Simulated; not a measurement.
# Er2Ni2Al8, r2SCAN: a self-consistent calculation at fixed positions

Program: an electronic-structure code (development build), plane waves with its own PAW datasets. The cell is a known structure type with other elements put in, then strained and with its atoms displaced. It was generated, and needn't be a real material.

## Input

Lengths are in Å, energies in eV and positions fractional. Keys for the starting density, mixing and convergence are left out.

```yaml
crystal:
  lattice:
    - [4.069299, -0.001258, -0.008003]
    - [2.037043, -7.759398, 0.000198]
    - [0.012919, 0.003563, -6.586877]
  atoms:
    - { symbol: Er, position: [0.383258, 0.230687, 0.744231] }
    - { symbol: Er, position: [0.703198, 0.78781, 0.208218] }
    - { symbol: Ni, position: [0.732139, 0.551911, 0.766557] }
    - { symbol: Ni, position: [0.28378, 0.453001, 0.234901] }
    - { symbol: Al, position: [0.199851, 0.611718, 0.938169] }
    - { symbol: Al, position: [0.928282, 0.393594, 0.482275] }
    - { symbol: Al, position: [0.795526, 0.374231, 0.04627] }
    - { symbol: Al, position: [0.113044, 0.624493, 0.529799] }
    - { symbol: Al, position: [0.542578, 0.844397, 0.736014] }
    - { symbol: Al, position: [0.473424, 0.139073, 0.266523] }
    - { symbol: Al, position: [0.954063, 0.015072, 0.046226] }
    - { symbol: Al, position: [0.974605, 0.984742, 0.51933] }
kpoints:
  mp_grid: { grid: [5, 3, 3], shift: [0.0, 0.0, 0.5] }
magnetization:
  spin_polarized: false
scf:
  occupations: { method: fermi_dirac }
  lower_state_search: standard
hamiltonian:
  pseudopotentials: { kind: paw }
  xc: r2scan
basis:
  ecutwfc: 500
```

## Result

- Free energy: -40209.7709 eV per cell, -3350.8142 eV per atom (its zero depends on the PAW datasets)
- Energy extrapolated to zero smearing: -40209.3844 eV per cell
- Valence electrons: 104
- k-points at the start of the run: 23
- Spin: not polarised

Electrons near each atom are the smooth valence density's integral over a sphere (radii in Å: Er 1.40, Ni 1.38, Al 1.40). The spheres may overlap, only waves up to 11 Å⁻¹ are summed, and the values aren't ionic charges.

| Atom | Electrons |
|---|---|
| Er 1 | 20.09 |
| Er 2 | 20.18 |
| Ni 3 | 18.22 |
| Ni 4 | 18.05 |
| Al 5 | 2.41 |
| Al 6 | 2.49 |
| Al 7 | 2.33 |
| Al 8 | 2.47 |
| Al 9 | 2.15 |
| Al 10 | 2.21 |
| Al 11 | 2.17 |
| Al 12 | 2.07 |

Long-wave Fourier components of the smooth valence density, as its integral over the cell times exp(-iG·r), in electrons:

| h k l | d, Å | Re | Im |
|---|---|---|---|
| 0 1 0 | 7.759 | -25.0 | 0.29 |
| 0 0 1 | 6.587 | 7.13 | 0.65 |
| 0 1 -1 | 5.024 | -24.1 | 7.37 |
| 0 1 1 | 5.019 | 20.0 | 2.39 |
| 1 1 0 | 3.937 | -33.2 | 11.2 |
| 1 0 0 | 3.936 | -19.6 | 5.55 |
| 0 2 0 | 3.879 | -4.33 | 2.81 |
| 1 0 1 | 3.385 | -5.16 | -1.09 |
| 1 1 1 | 3.385 | 15.0 | 0.51 |
| 1 1 -1 | 3.374 | -20.6 | -2.10 |
| 1 0 -1 | 3.372 | 1.09 | 10.6 |
| 0 2 -1 | 3.344 | -27.3 | 4.16 |
| 0 2 1 | 3.341 | 25.7 | -0.90 |
| 0 0 2 | 3.293 | -54.3 | -9.25 |

This state isn't known to be the ground state.
